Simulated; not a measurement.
# Br6Rb2Sn, a composed functional: a self-consistent calculation at fixed positions

Program: an electronic-structure code (development build), plane waves with its own PAW datasets. The cell is a known structure type with other elements put in, at an estimated volume. It was generated, and needn't be a real material.

## Input

Lengths are in Å, energies in eV and positions fractional. Keys for the starting density, mixing and convergence are left out.

```yaml
crystal:
  lattice:
    - [0.0, 5.512232, 5.512232]
    - [5.512232, 0.0, 5.512232]
    - [5.512232, 5.512232, 0.0]
  atoms:
    - { symbol: Br, position: [0.75, 0.25, 0.25] }
    - { symbol: Br, position: [0.25, 0.75, 0.25] }
    - { symbol: Br, position: [0.25, 0.75, 0.75] }
    - { symbol: Br, position: [0.75, 0.25, 0.75] }
    - { symbol: Br, position: [0.25, 0.25, 0.75] }
    - { symbol: Br, position: [0.75, 0.75, 0.25] }
    - { symbol: Rb, position: [0.25, 0.25, 0.25] }
    - { symbol: Rb, position: [0.75, 0.75, 0.75] }
    - { symbol: Sn, position: [0.0, 0.0, 0.0] }
kpoints:
  mp_grid: { grid: [2, 2, 2], shift: [0, 0, 0] }
magnetization:
  spin_polarized: false
scf:
  occupations: { method: fermi_dirac }
hamiltonian:
  pseudopotentials: { kind: paw }
  xc: { preset: r2scan0, exx: 0.264 }
basis:
  ecutwfc: 500
```

## Result

The hybrid ran on the mesh above. Its free energy and density were then corrected to a 3×3×3 mesh, by adding the change that an r2SCAN run showed between the two meshes.

- Free energy: -29359.7200 eV per cell, -3262.1911 eV per atom (its zero depends on the PAW datasets)
- Valence electrons: 74
- k-points at the start of the run: 3
- Spin: not polarised

Electrons near each atom are the smooth valence density's integral over a sphere (radii in Å: Br 1.40, Rb 1.40, Sn 1.40). The spheres may overlap, only waves up to 11 Å⁻¹ are summed, and the values aren't ionic charges.

| Atom | Electrons |
|---|---|
| Br 1 | 6.04 |
| Br 2 | 6.04 |
| Br 3 | 6.04 |
| Br 4 | 6.04 |
| Br 5 | 6.04 |
| Br 6 | 6.04 |
| Rb 7 | 7.42 |
| Rb 8 | 7.42 |
| Sn 9 | 11.85 |

Long-wave Fourier components of the smooth valence density, as its integral over the cell times exp(-iG·r), in electrons:

| h k l | d, Å | Re | Im |
|---|---|---|---|
| 0 0 1 | 6.365 | 11.9 | 0.00 |
| 0 1 0 | 6.365 | 11.9 | 0.00 |
| 1 0 0 | 6.365 | 11.9 | 0.00 |
| 1 1 1 | 6.365 | 11.9 | 0.00 |
| 0 1 1 | 5.512 | 8.62 | 0.00 |
| 1 0 1 | 5.512 | 8.62 | 0.00 |
| 1 1 0 | 5.512 | 8.62 | 0.00 |
| 0 1 -1 | 3.898 | 11.9 | 0.00 |
| 1 0 -1 | 3.898 | 11.9 | 0.00 |
| 1 1 2 | 3.898 | 11.9 | 0.00 |
| 1 2 1 | 3.898 | 11.9 | 0.00 |
| 1 -1 0 | 3.898 | 11.9 | 0.00 |
| 2 1 1 | 3.898 | 11.9 | 0.00 |
| 0 1 2 | 3.324 | 8.66 | 0.00 |

This state isn't known to be the ground state.
